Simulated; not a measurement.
# Cl2Ba2H2, r2SCAN: a self-consistent calculation at fixed positions

Program: an electronic-structure code (development build), plane waves with its own PAW datasets. The cell is a slab in vacuum. It was generated, and needn't be a real material.

## Input

Lengths are in Å, energies in eV and positions fractional. Keys for the starting density, mixing and convergence are left out.

```yaml
crystal:
  lattice:
    - [4.329596, 0.0, 0.0]
    - [-0.125129, 4.236483, 0.0]
    - [0.0, 0.0, 22.4180558]
  atoms:
    - { symbol: Cl, position: [0.216731, 0.243644, 0.37915866] }
    - { symbol: Cl, position: [0.762773, 0.813739, 0.62084134] }
    - { symbol: Ba, position: [0.158989, 0.270817, 0.55902374] }
    - { symbol: Ba, position: [0.757494, 0.78178, 0.43318693] }
    - { symbol: H, position: [0.719518, 0.292507, 0.50973533] }
    - { symbol: H, position: [0.15519, 0.794899, 0.50195309] }
kpoints:
  mp_grid: { grid: [4, 4, 1], shift: [0.5, 0.0, 0.0] }
magnetization:
  spin_polarized: false
scf:
  occupations: { method: fermi_dirac }
  lower_state_search: "off"
hamiltonian:
  pseudopotentials: { kind: paw }
  xc: r2scan
efield:
  axis: 3
  dipole_correction: true
basis:
  ecutwfc: 500
```

## Result

- Free energy: -14137.5571 eV per cell, -2356.2595 eV per atom (its zero depends on the PAW datasets)
- Energy extrapolated to zero smearing: -14137.5571 eV per cell
- Valence electrons: 36
- k-points at the start of the run: 8
- Spin: not polarised

Electrons near each atom are the smooth valence density's integral over a sphere (radii in Å: Cl 1.28, Ba 1.40, H 0.66). The spheres may overlap, only waves up to 11 Å⁻¹ are summed, and the values aren't ionic charges.

| Atom | Electrons |
|---|---|
| Cl 1 | 6.23 |
| Cl 2 | 6.22 |
| Ba 3 | 7.40 |
| Ba 4 | 7.35 |
| H 5 | 0.69 |
| H 6 | 0.70 |

Long-wave Fourier components of the smooth valence density, as the integral over the cell of the density times exp(-iG·r), in electrons:

| h k l | d, Å | Re | Im |
|---|---|---|---|
| 0 0 1 | 22.418 | -30.0 | -0.33 |
| 0 0 2 | 11.209 | 15.4 | 0.42 |
| 0 0 3 | 7.473 | 0.13 | -0.17 |
| 0 0 4 | 5.604 | -9.65 | -0.34 |
| 0 0 5 | 4.484 | 10.9 | 0.95 |
| 1 0 0 | 4.328 | 5.17 | 1.12 |
| 1 0 1 | 4.249 | -7.59 | -0.39 |
| 1 0 -1 | 4.249 | -1.34 | -1.44 |
| 0 1 0 | 4.237 | 2.60 | -0.48 |
| 0 1 1 | 4.163 | -4.48 | 0.97 |
| 0 1 -1 | 4.163 | 0.64 | -0.06 |
| 1 0 2 | 4.037 | 5.68 | -0.71 |
| 1 0 -2 | 4.037 | -0.29 | 1.49 |
| 0 1 2 | 3.963 | 2.37 | -0.88 |

This state isn't known to be the ground state.
